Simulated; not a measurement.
# Se8Pt4Li4, PBE: a self-consistent calculation at fixed positions

Program: an electronic-structure code (development build), plane waves with its own PAW datasets. The cell is a known structure type with other elements put in, then strained and with its atoms displaced. It was generated, and needn't be a real material.

## Input

Lengths are in Å, energies in eV and positions fractional. Keys for the starting density, mixing and convergence are left out.

```yaml
crystal:
  lattice:
    - [7.017234, -0.015887, -0.001803]
    - [-0.019246, 8.556632, -0.168797]
    - [-0.001724, -0.133219, 6.733186]
  atoms:
    - { symbol: Se, position: [0.09791, 0.093212, 0.657431] }
    - { symbol: Se, position: [0.935734, 0.898504, 0.101413] }
    - { symbol: Se, position: [0.452288, 0.622529, 0.141168] }
    - { symbol: Se, position: [0.550088, 0.38373, 0.610218] }
    - { symbol: Se, position: [0.401627, 0.121515, 0.119848] }
    - { symbol: Se, position: [0.634448, 0.820605, 0.597708] }
    - { symbol: Se, position: [0.089416, 0.642752, 0.660256] }
    - { symbol: Se, position: [0.853405, 0.359285, 0.09936] }
    - { symbol: Pt, position: [0.075434, 0.113076, 0.013936] }
    - { symbol: Pt, position: [0.941289, 0.858568, 0.549405] }
    - { symbol: Pt, position: [0.459781, 0.618608, 0.534112] }
    - { symbol: Pt, position: [0.600387, 0.368666, 0.970265] }
    - { symbol: Li, position: [0.087591, 0.597402, 0.971732] }
    - { symbol: Li, position: [0.883068, 0.355026, 0.480241] }
    - { symbol: Li, position: [0.427362, 0.128548, 0.500121] }
    - { symbol: Li, position: [0.639798, 0.883982, 0.987199] }
kpoints:
  mp_grid: { grid: [3, 2, 3], shift: [0.0, 0.5, 0.0] }
magnetization:
  spin_polarized: false
scf:
  occupations: { method: fermi_dirac }
  lower_state_search: "off"
hamiltonian:
  pseudopotentials: { kind: paw }
  xc: pbe
basis:
  ecutwfc: 420
```

## Result

- Free energy: -94664.2397 eV per cell, -5916.5150 eV per atom (its zero depends on the PAW datasets)
- Energy extrapolated to zero smearing: -94664.0577 eV per cell
- Valence electrons: 212
- k-points at the start of the run: 9
- Spin: not polarised

Electrons near each atom are the smooth valence density's integral over a sphere (radii in Å: Se 1.40, Pt 1.40, Li 1.40). The spheres may overlap, only waves up to 11 Å⁻¹ are summed, and the values aren't ionic charges.

| Atom | Electrons |
|---|---|
| Se 1 | 15.16 |
| Se 2 | 15.27 |
| Se 3 | 14.86 |
| Se 4 | 15.42 |
| Se 5 | 15.00 |
| Se 6 | 15.68 |
| Se 7 | 15.20 |
| Se 8 | 15.83 |
| Pt 9 | 17.18 |
| Pt 10 | 17.24 |
| Pt 11 | 17.31 |
| Pt 12 | 17.40 |
| Li 13 | 2.86 |
| Li 14 | 2.54 |
| Li 15 | 2.70 |
| Li 16 | 2.84 |

Long-wave Fourier components of the smooth valence density, as its integral over the cell times exp(-iG·r), in electrons:

| h k l | d, Å | Re | Im |
|---|---|---|---|
| 0 1 0 | 8.552 | 0.62 | 4.88 |
| 1 0 0 | 7.017 | -2.02 | 8.99 |
| 0 0 1 | 6.729 | 5.35 | 14.0 |
| 1 -1 0 | 5.437 | 49.6 | -15.5 |
| 1 1 0 | 5.413 | 45.1 | -5.97 |
| 0 1 -1 | 5.393 | 16.8 | -39.3 |
| 0 1 1 | 5.190 | -2.54 | -46.5 |
| 1 0 -1 | 4.859 | 6.09 | -6.99 |
| 1 0 1 | 4.855 | 10.8 | 10.8 |
| 1 -1 1 | 4.281 | -6.44 | -6.17 |
| 0 2 0 | 4.276 | -2.87 | -2.58 |
| 1 1 -1 | 4.271 | 17.2 | -20.3 |
| 1 -1 -1 | 4.179 | -15.6 | -23.1 |
| 1 1 1 | 4.166 | -4.47 | -14.4 |

This state isn't known to be the ground state.
